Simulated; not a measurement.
# K3Au3Sb2, PBE: a self-consistent calculation at fixed positions

Program: an electronic-structure code (development build), plane waves with its own PAW datasets. The cell is a known structure type with other elements put in, then strained and with its atoms displaced. It was generated, and needn't be a real material.

## Input

Lengths are in Å, energies in eV and positions fractional. Keys for the starting density, mixing and convergence are left out.

```yaml
crystal:
  lattice:
    - [3.07261, 5.316385, 0.208512]
    - [-3.158031, 5.365702, 0.167489]
    - [-3.083523, 2.048604, 7.042094]
  atoms:
    - { symbol: K, position: [0.518561, 0.986981, 0.506011] }
    - { symbol: K, position: [0.101338, 0.852489, 0.221926] }
    - { symbol: K, position: [0.961108, 0.126035, 0.77092] }
    - { symbol: Au, position: [0.520963, 0.500568, 0.001322] }
    - { symbol: Au, position: [0.951403, 0.509509, 0.003578] }
    - { symbol: Au, position: [0.48814, 0.990647, 0.001281] }
    - { symbol: Sb, position: [0.221511, 0.54641, 0.735579] }
    - { symbol: Sb, position: [0.755303, 0.490115, 0.261478] }
kpoints:
  mp_grid: { grid: [4, 4, 3], shift: [0.5, 0.5, 0.5] }
magnetization:
  spin_polarized: false
scf:
  occupations: { method: fermi_dirac, width: 0.0311 }
  lower_state_search: "off"
hamiltonian:
  pseudopotentials: { kind: paw }
  xc: pbe
basis:
  ecutwfc: 420
```

## Result

- Free energy: -57032.3723 eV per cell, -7129.0465 eV per atom (its zero depends on the PAW datasets)
- Energy extrapolated to zero smearing: -57032.3723 eV per cell
- Valence electrons: 114
- k-points at the start of the run: 24
- Spin: not polarised

Electrons near each atom are the smooth valence density's integral over a sphere (radii in Å: K 1.40, Au 1.40, Sb 1.40). The spheres may overlap, only waves up to 11 Å⁻¹ are summed, and the values aren't ionic charges.

| Atom | Electrons |
|---|---|
| K 1 | 7.81 |
| K 2 | 7.88 |
| K 3 | 7.87 |
| Au 4 | 17.95 |
| Au 5 | 18.16 |
| Au 6 | 17.93 |
| Sb 7 | 13.25 |
| Sb 8 | 13.59 |

Long-wave Fourier components of the smooth valence density, as its integral over the cell times exp(-iG·r), in electrons:

| h k l | d, Å | Re | Im |
|---|---|---|---|
| 0 0 1 | 6.987 | 44.3 | -0.32 |
| 0 1 1 | 5.276 | -13.5 | 3.33 |
| 1 0 0 | 5.234 | -8.47 | 4.20 |
| 1 1 0 | 5.082 | -7.95 | -9.57 |
| 1 1 1 | 4.892 | -25.2 | -8.20 |
| 0 1 0 | 4.768 | -23.2 | 5.73 |
| 1 0 -1 | 4.670 | -25.6 | 1.88 |
| 1 0 1 | 3.831 | 9.01 | 6.27 |
| 0 1 2 | 3.812 | 8.51 | -0.22 |
| 1 1 -1 | 3.612 | 9.94 | -7.78 |
| 0 0 2 | 3.493 | 14.6 | -2.34 |
| 1 1 2 | 3.413 | -24.7 | -4.77 |
| 0 1 -1 | 3.279 | -20.0 | -0.34 |
| 1 0 -2 | 3.224 | -24.8 | 6.72 |

This state isn't known to be the ground state.
